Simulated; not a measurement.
# Pt4Mo2, PBEsol: a self-consistent calculation at fixed positions

Program: an electronic-structure code (development build), plane waves with its own PAW datasets. The cell is a crystal's, with a point defect. It was generated, and needn't be a real material.

## Input

Lengths are in Å, energies in eV and positions fractional. Keys for the starting density, mixing and convergence are left out.

```yaml
crystal:
  lattice:
    - [0.01144, 0.011908, 4.000231]
    - [5.462801, 0.014894, 0.016065]
    - [1.371152, 4.118019, -1.983556]
  atoms:
    - { symbol: Pt, position: [0.382728, 0.312473, 0.738923] }
    - { symbol: Pt, position: [0.339227, 0.824533, 0.69451] }
    - { symbol: Pt, position: [0.599105, 0.170094, 0.282654] }
    - { symbol: Mo, position: [0.640182, 0.684623, 0.284263], spin: 2, spin_axis: [-0.25961, -0.16195, -0.95204] }
    - { symbol: Mo, position: [0.996276, 0.995366, 0.988022], spin: 2, spin_axis: [-0.90152, -0.37631, 0.21366] }
    - { symbol: Pt, position: [0.010121, 0.51115, 0.976932] }
kpoints:
  mp_grid: { grid: [5, 4, 5], shift: [0.0, 0.0, 0.0] }
magnetization:
  noncollinear: true
  spin_orbit: false
scf:
  occupations: { method: methfessel_paxton, width: 0.0127 }
hamiltonian:
  pseudopotentials: { kind: paw }
  xc: pbesol
basis:
  ecutwfc: 420
```

## Result

- Free energy: -59329.0867 eV per cell, -9888.1811 eV per atom (its zero depends on the PAW datasets)
- Energy extrapolated to zero smearing: -59329.0866 eV per cell
- Valence electrons: 100
- k-points at the start of the run: 51
- Spin: spinor wavefunctions, with every site's spin moment under 0.01 μB

Electrons near each atom are the smooth valence density's integral over a sphere (radii in Å: Pt 1.40, Mo 1.40). The spheres may overlap, only waves up to 11 Å⁻¹ are summed, and the values aren't ionic charges.

| Atom | Electrons |
|---|---|
| Pt 1 | 17.49 |
| Pt 2 | 17.35 |
| Pt 3 | 17.48 |
| Mo 4 | 12.87 |
| Mo 5 | 12.96 |
| Pt 6 | 17.36 |

Long-wave Fourier components of the smooth valence density, as its integral over the cell times exp(-iG·r), in electrons:

| h k l | d, Å | Re | Im |
|---|---|---|---|
| 0 1 0 | 5.177 | 0.06 | -1.92 |
| 0 0 1 | 4.120 | 13.0 | 5.93 |
| 0 1 1 | 3.884 | -7.21 | -4.52 |
| 1 0 0 | 3.607 | -10.3 | -5.35 |
| 1 0 -1 | 3.590 | -4.81 | -1.90 |
| 1 1 0 | 3.180 | -3.47 | 7.00 |
| 1 -1 -1 | 3.158 | -0.87 | -0.67 |
| 0 1 -1 | 2.815 | -3.06 | 1.50 |
| 1 -1 0 | 2.779 | -6.20 | -5.85 |
| 1 1 -1 | 2.779 | -5.97 | 0.76 |
| 0 2 1 | 2.597 | -5.91 | -2.00 |
| 0 2 0 | 2.588 | -5.87 | 0.59 |
| 1 1 1 | 2.319 | -1.54 | 4.59 |
| 1 -1 -2 | 2.301 | -2.20 | 2.54 |

This state isn't known to be the ground state.
